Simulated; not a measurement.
# NaCrS2, CAM-B3LYP: a self-consistent calculation at fixed positions

Program: an electronic-structure code (development build), plane waves with its own PAW datasets. The cell matches entry 9012109 of the Crystallography Open Database, at 1.030 times its volume per atom.

## Input

Lengths are in Å, energies in eV and positions fractional. Keys for the starting density, mixing and convergence are left out.

```yaml
crystal:
  lattice:
    - [1.794661, 3.108443, 0.0]
    - [-1.794661, 3.108443, 0.0]
    - [0.0, -2.072292, 6.561166]
  atoms:
    - { symbol: Na, position: [0.5, 0.5, 0.5], spin: 0.0 }
    - { symbol: Cr, position: [0.0, 0.0, 0.0], spin: 3.0 }
    - { symbol: S, position: [0.2662, 0.2662, 0.7986], spin: 0.0 }
    - { symbol: S, position: [0.7338, 0.7338, 0.2014], spin: 0.0 }
kpoints:
  mp_grid: { grid: [4, 4, 2], shift: [0, 0, 0] }
magnetization:
  spin_polarized: true
scf:
  occupations: { method: cold, width: 0.0358 }
hamiltonian:
  pseudopotentials: { kind: paw }
  xc: cam_b3lyp
basis:
  ecutwfc: 420
```

## Result

The hybrid ran on the mesh above. Its free energy and density were then corrected to a 6×6×3 mesh, by adding the change that a BLYP run showed between the two meshes.

- Free energy: -6691.5184 eV per cell, -1672.8796 eV per atom (its zero depends on the PAW datasets)
- Valence electrons: 35
- k-points at the start of the run: 14
- Spin: collinear
- Total spin moment of the cell: about 3.0 μB

Electrons near each atom are the smooth valence density's integral over a sphere (radii in Å: Na 1.40, Cr 1.40, S 1.32). The spheres may overlap, only waves up to 11 Å⁻¹ are summed, and the values aren't ionic charges. The spin moments are the program's own, from other spheres that don't overlap.

| Atom | Electrons | Spin moment, μB |
|---|---|---|
| Na 1 | 8.29 | 0.00 |
| Cr 2 | 13.18 | 2.89 |
| S 3 | 5.47 | -0.08 |
| S 4 | 5.47 | -0.08 |

Long-wave Fourier components of the smooth valence density, as its integral over the cell times exp(-iG·r), in electrons:

| h k l | d, Å | Re | Im |
|---|---|---|---|
| 0 0 1 | 6.561 | 7.46 | 0.00 |
| 0 0 2 | 3.281 | 11.6 | 0.00 |
| 0 1 0 | 3.070 | 2.15 | 0.00 |
| 1 1 -1 | 3.070 | 2.15 | 0.00 |
| 1 0 0 | 3.070 | 2.15 | 0.00 |
| 0 1 -1 | 2.964 | 10.7 | 0.00 |
| 1 0 -1 | 2.964 | 10.7 | 0.00 |
| 1 1 0 | 2.964 | 10.7 | 0.00 |
| 0 1 1 | 2.628 | 18.5 | 0.00 |
| 1 0 1 | 2.628 | 18.5 | 0.00 |
| 1 1 -2 | 2.628 | 18.5 | 0.00 |
| 0 1 -2 | 2.440 | 0.27 | 0.00 |
| 1 1 1 | 2.440 | 0.27 | 0.00 |
| 1 0 -2 | 2.440 | 0.27 | 0.00 |

This state isn't known to be the ground state. A hybrid can settle in a wrong state on a partly filled d or f shell, so these values are doubtful.
